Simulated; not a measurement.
# B3BiO6, LDA: a self-consistent calculation at fixed positions

Program: an electronic-structure code (development build), plane waves with its own PAW datasets. The cell is a slab in vacuum. It was generated, and needn't be a real material.

## Input

Lengths are in Å, energies in eV and positions fractional. Keys for the starting density, mixing and convergence are left out.

```yaml
crystal:
  lattice:
    - [7.152541, 0.0, 0.0]
    - [1.646981, 6.089038, 0.0]
    - [0.0, 0.0, 12.890487]
  atoms:
    - { symbol: B, position: [0.719594, 0.515656, 0.160548] }
    - { symbol: B, position: [0.463702, 0.29878, 0.098686] }
    - { symbol: B, position: [0.955032, 0.673637, 0.092356] }
    - { symbol: Bi, position: [0.205872, 0.013395, 0.071996] }
    - { symbol: O, position: [0.575637, 0.430682, 0.086062] }
    - { symbol: O, position: [0.838613, 0.525559, 0.093018] }
    - { symbol: O, position: [0.498705, 0.120079, 0.147332] }
    - { symbol: O, position: [0.914422, 0.87944, 0.154634] }
    - { symbol: O, position: [0.120986, 0.674914, 0.028652] }
    - { symbol: O, position: [0.311878, 0.320274, 0.025145] }
kpoints:
  mp_grid: { grid: [3, 3, 1], shift: [0.0, 0.0, 0.0] }
magnetization:
  spin_polarized: false
scf:
  occupations: { method: fermi_dirac, width: 0.0225 }
  lower_state_search: "off"
hamiltonian:
  pseudopotentials: { kind: paw }
  xc: lda
basis:
  ecutwfc: 420
```

## Result

- Free energy: -15859.2031 eV per cell, -1585.9203 eV per atom (its zero depends on the PAW datasets)
- Energy extrapolated to zero smearing: -15859.1969 eV per cell
- Valence electrons: 60
- k-points at the start of the run: 5
- Spin: not polarised

Electrons near each atom are the smooth valence density's integral over a sphere (radii in Å: B 1.15, Bi 1.40, O 0.95). The spheres may overlap, only waves up to 11 Å⁻¹ are summed, and the values aren't ionic charges.

| Atom | Electrons |
|---|---|
| B 1 | 4.13 |
| B 2 | 6.05 |
| B 3 | 4.49 |
| Bi 4 | 12.46 |
| O 5 | 5.87 |
| O 6 | 6.08 |
| O 7 | 5.81 |
| O 8 | 5.55 |
| O 9 | 5.61 |
| O 10 | 5.65 |

Long-wave Fourier components of the smooth valence density, as the integral over the cell of the density times exp(-iG·r), in electrons:

| h k l | d, Å | Re | Im |
|---|---|---|---|
| 0 0 1 | 12.890 | 47.5 | -29.7 |
| 1 0 0 | 6.904 | 1.96 | -8.60 |
| 0 0 2 | 6.445 | 20.3 | -41.0 |
| 0 1 0 | 6.089 | 0.84 | -2.52 |
| 1 0 1 | 6.086 | 3.84 | -10.4 |
| 1 0 -1 | 6.086 | 0.46 | -10.6 |
| 0 1 1 | 5.506 | -1.91 | -5.25 |
| 0 1 -1 | 5.506 | -0.13 | 0.45 |
| 1 1 0 | 5.305 | -1.69 | 4.85 |
| 1 1 1 | 4.906 | 1.23 | 3.94 |
| 1 1 -1 | 4.906 | -3.15 | 1.92 |
| 1 0 2 | 4.712 | 2.08 | -13.8 |
| 1 0 -2 | 4.712 | 2.94 | -13.5 |
| 0 1 2 | 4.426 | -6.47 | -4.12 |

This state isn't known to be the ground state.
